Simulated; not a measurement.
# Rh3Sc, RPBE: a self-consistent calculation at fixed positions

Program: an electronic-structure code (development build), plane waves with its own PAW datasets. The cell matches entry 1523573 of the Crystallography Open Database, at 0.991 times its volume per atom.

## Input

Lengths are in Å, energies in eV and positions fractional. Keys for the starting density, mixing and convergence are left out.

```yaml
crystal:
  lattice:
    - [3.897697, 0.0, 0.0]
    - [0.0, 3.897697, 0.0]
    - [0.0, 0.0, 3.897697]
  atoms:
    - { symbol: Rh, position: [0.0, 0.5, 0.5] }
    - { symbol: Rh, position: [0.5, 0.0, 0.5] }
    - { symbol: Rh, position: [0.5, 0.5, 0.0] }
    - { symbol: Sc, position: [0.0, 0.0, 0.0] }
kpoints:
  mp_grid: { grid: [5, 5, 5], shift: [0.0, 0.0, 0.0] }
magnetization:
  spin_polarized: false
scf:
  occupations: { method: fermi_dirac }
  lower_state_search: "off"
hamiltonian:
  pseudopotentials: { kind: paw }
  xc: rpbe
basis:
  ecutwfc: 420
```

## Result

- Free energy: -21373.6087 eV per cell, -5343.4022 eV per atom (its zero depends on the PAW datasets)
- Energy extrapolated to zero smearing: -21373.5482 eV per cell
- Valence electrons: 62
- k-points at the start of the run: 10
- Spin: not polarised

Electrons near each atom are the smooth valence density's integral over a sphere (radii in Å: Rh 1.40, Sc 1.40). The spheres may overlap, only waves up to 11 Å⁻¹ are summed, and the values aren't ionic charges.

| Atom | Electrons |
|---|---|
| Rh 1 | 16.38 |
| Rh 2 | 16.38 |
| Rh 3 | 16.38 |
| Sc 4 | 9.91 |

Long-wave Fourier components of the smooth valence density, as its integral over the cell times exp(-iG·r), in electrons:

| h k l | d, Å | Re | Im |
|---|---|---|---|
| 0 0 1 | 3.898 | -5.09 | 0.00 |
| 0 1 0 | 3.898 | -5.09 | 0.00 |
| 1 0 0 | 3.898 | -5.09 | 0.00 |
| 0 1 1 | 2.756 | -4.05 | 0.00 |
| 0 1 -1 | 2.756 | -4.05 | 0.00 |
| 1 0 1 | 2.756 | -4.05 | 0.00 |
| 1 0 -1 | 2.756 | -4.05 | 0.00 |
| 1 1 0 | 2.756 | -4.05 | 0.00 |
| 1 -1 0 | 2.756 | -4.05 | 0.00 |
| 1 1 1 | 2.250 | 28.3 | 0.00 |
| 1 1 -1 | 2.250 | 28.3 | 0.00 |
| 1 -1 1 | 2.250 | 28.3 | 0.00 |
| 1 -1 -1 | 2.250 | 28.3 | 0.00 |
| 0 0 2 | 1.949 | 23.1 | 0.00 |

This state isn't known to be the ground state.
